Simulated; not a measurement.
# SiClRh3Cu3, r2SCAN: a self-consistent calculation at fixed positions

Program: an electronic-structure code (development build), plane waves with its own PAW datasets. The cell is a known structure type with other elements put in, at an estimated volume. It was generated, and needn't be a real material.

## Input

Lengths are in Å, energies in eV and positions fractional. Keys for the starting density, mixing and convergence are left out.

```yaml
crystal:
  lattice:
    - [3.32899, 1.921996, 3.135881]
    - [-3.32899, 1.921996, 3.135881]
    - [0.0, -3.843991, 3.135881]
  atoms:
    - { symbol: Si, position: [0.25, 0.25, 0.25] }
    - { symbol: Cl, position: [0.5705, 0.5705, 0.5705] }
    - { symbol: Rh, position: [0.97437, 0.46562, 0.97437] }
    - { symbol: Rh, position: [0.97437, 0.97437, 0.46562] }
    - { symbol: Rh, position: [0.46562, 0.97437, 0.97437] }
    - { symbol: Cu, position: [0.76984, 0.19811, 0.76984] }
    - { symbol: Cu, position: [0.76984, 0.76984, 0.19811] }
    - { symbol: Cu, position: [0.19811, 0.76984, 0.76984] }
kpoints:
  mp_grid: { grid: [4, 4, 4], shift: [0.0, 0.0, 0.0] }
magnetization:
  spin_polarized: false
scf:
  occupations: { method: gaussian, width: 0.0459 }
  lower_state_search: "off"
hamiltonian:
  pseudopotentials: { kind: paw }
  xc: r2scan
basis:
  ecutwfc: 500
```

## Result

- Free energy: -40851.6358 eV per cell, -5106.4545 eV per atom (its zero depends on the PAW datasets)
- Energy extrapolated to zero smearing: -40851.6331 eV per cell
- Valence electrons: 119
- k-points at the start of the run: 13
- Spin: not polarised

Electrons near each atom are the smooth valence density's integral over a sphere (radii in Å: Si 1.40, Cl 1.28, Rh 1.40, Cu 1.40). The spheres may overlap, only waves up to 11 Å⁻¹ are summed, and the values aren't ionic charges.

| Atom | Electrons |
|---|---|
| Si 1 | 4.11 |
| Cl 2 | 6.44 |
| Rh 3 | 17.11 |
| Rh 4 | 17.11 |
| Rh 5 | 17.11 |
| Cu 6 | 19.97 |
| Cu 7 | 19.97 |
| Cu 8 | 19.97 |

Long-wave Fourier components of the smooth valence density, as its integral over the cell times exp(-iG·r), in electrons:

| h k l | d, Å | Re | Im |
|---|---|---|---|
| 1 0 0 | 4.916 | 19.1 | 18.9 |
| 0 0 1 | 4.916 | 19.1 | 18.9 |
| 0 1 0 | 4.916 | 19.1 | 18.9 |
| 0 1 1 | 3.645 | 5.43 | 1.61 |
| 1 0 1 | 3.645 | 5.43 | 1.61 |
| 1 1 0 | 3.645 | 5.43 | 1.61 |
| 1 0 -1 | 3.329 | -18.5 | 0.00 |
| 1 -1 0 | 3.329 | -18.5 | 0.00 |
| 0 1 -1 | 3.329 | -18.5 | 0.00 |
| 1 1 1 | 3.136 | -33.3 | 32.2 |
| 1 1 -1 | 2.756 | -30.7 | -42.8 |
| 1 -1 1 | 2.756 | -30.7 | -42.8 |
| 1 -1 -1 | 2.756 | -30.7 | 42.8 |
| 2 0 0 | 2.458 | -9.84 | 5.68 |

This state isn't known to be the ground state.
